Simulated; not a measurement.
# TeC2AlBe, r2SCANh: a self-consistent calculation at fixed positions

Program: an electronic-structure code (development build), plane waves with its own PAW datasets. The cell is a crystal's, with a point defect. It was generated, and needn't be a real material.

## Input

Lengths are in Å, energies in eV and positions fractional. Keys for the starting density, mixing and convergence are left out.

```yaml
crystal:
  lattice:
    - [3.393861, 0.010067, 0.017877]
    - [0.009965, 3.339487, -0.04998]
    - [0.025367, -0.071644, 4.878667]
  atoms:
    - { symbol: Te, position: [0.518124, 6.9e-05, 0.126285] }
    - { symbol: C, position: [0.995813, 0.00744, 0.879362] }
    - { symbol: C, position: [0.99303, 0.504322, 0.622079] }
    - { symbol: Al, position: [0.535328, 0.507908, 0.400751] }
    - { symbol: Be, position: [0.084013, 0.941692, 0.521236] }
kpoints:
  mp_grid: { grid: [3, 3, 2], shift: [0, 0, 0] }
magnetization:
  spin_polarized: false
scf:
  occupations: { method: fermi_dirac }
hamiltonian:
  pseudopotentials: { kind: paw }
  xc: r2scanh
basis:
  ecutwfc: 500
```

## Result

The hybrid ran on the mesh above. Its free energy and density were then corrected to a 5×5×4 mesh, by adding the change that an r2SCAN run showed between the two meshes.

- Free energy: -8120.1816 eV per cell, -1624.0363 eV per atom (its zero depends on the PAW datasets)
- Valence electrons: 29
- k-points at the start of the run: 10
- Spin: not polarised

Electrons near each atom are the smooth valence density's integral over a sphere (radii in Å: Te 1.40, C 1.06, Al 1.40, Be 1.31). The spheres may overlap, only waves up to 11 Å⁻¹ are summed, and the values aren't ionic charges.

| Atom | Electrons |
|---|---|
| Te 1 | 15.01 |
| C 2 | 3.81 |
| C 3 | 3.90 |
| Al 4 | 3.79 |
| Be 5 | 3.48 |

Long-wave Fourier components of the smooth valence density, as its integral over the cell times exp(-iG·r), in electrons:

| h k l | d, Å | Re | Im |
|---|---|---|---|
| 0 0 1 | 4.877 | 6.19 | -5.35 |
| 1 0 0 | 3.394 | -5.07 | 1.13 |
| 0 1 0 | 3.338 | 10.0 | 0.30 |
| 1 0 1 | 2.800 | -5.64 | 10.5 |
| 0 1 -1 | 2.794 | 9.13 | 5.66 |
| 1 0 -1 | 2.772 | -7.00 | -8.67 |
| 0 1 1 | 2.717 | 8.88 | -6.26 |
| 0 0 2 | 2.438 | 0.38 | -7.64 |
| 1 1 0 | 2.387 | -7.00 | 0.72 |
| 1 -1 0 | 2.373 | -7.13 | 0.54 |
| 1 -1 1 | 2.158 | -1.98 | 5.63 |
| 1 1 -1 | 2.156 | -3.24 | -4.25 |
| 1 1 1 | 2.133 | -2.05 | 5.22 |
| 1 -1 -1 | 2.110 | -3.05 | -3.82 |

This state isn't known to be the ground state.
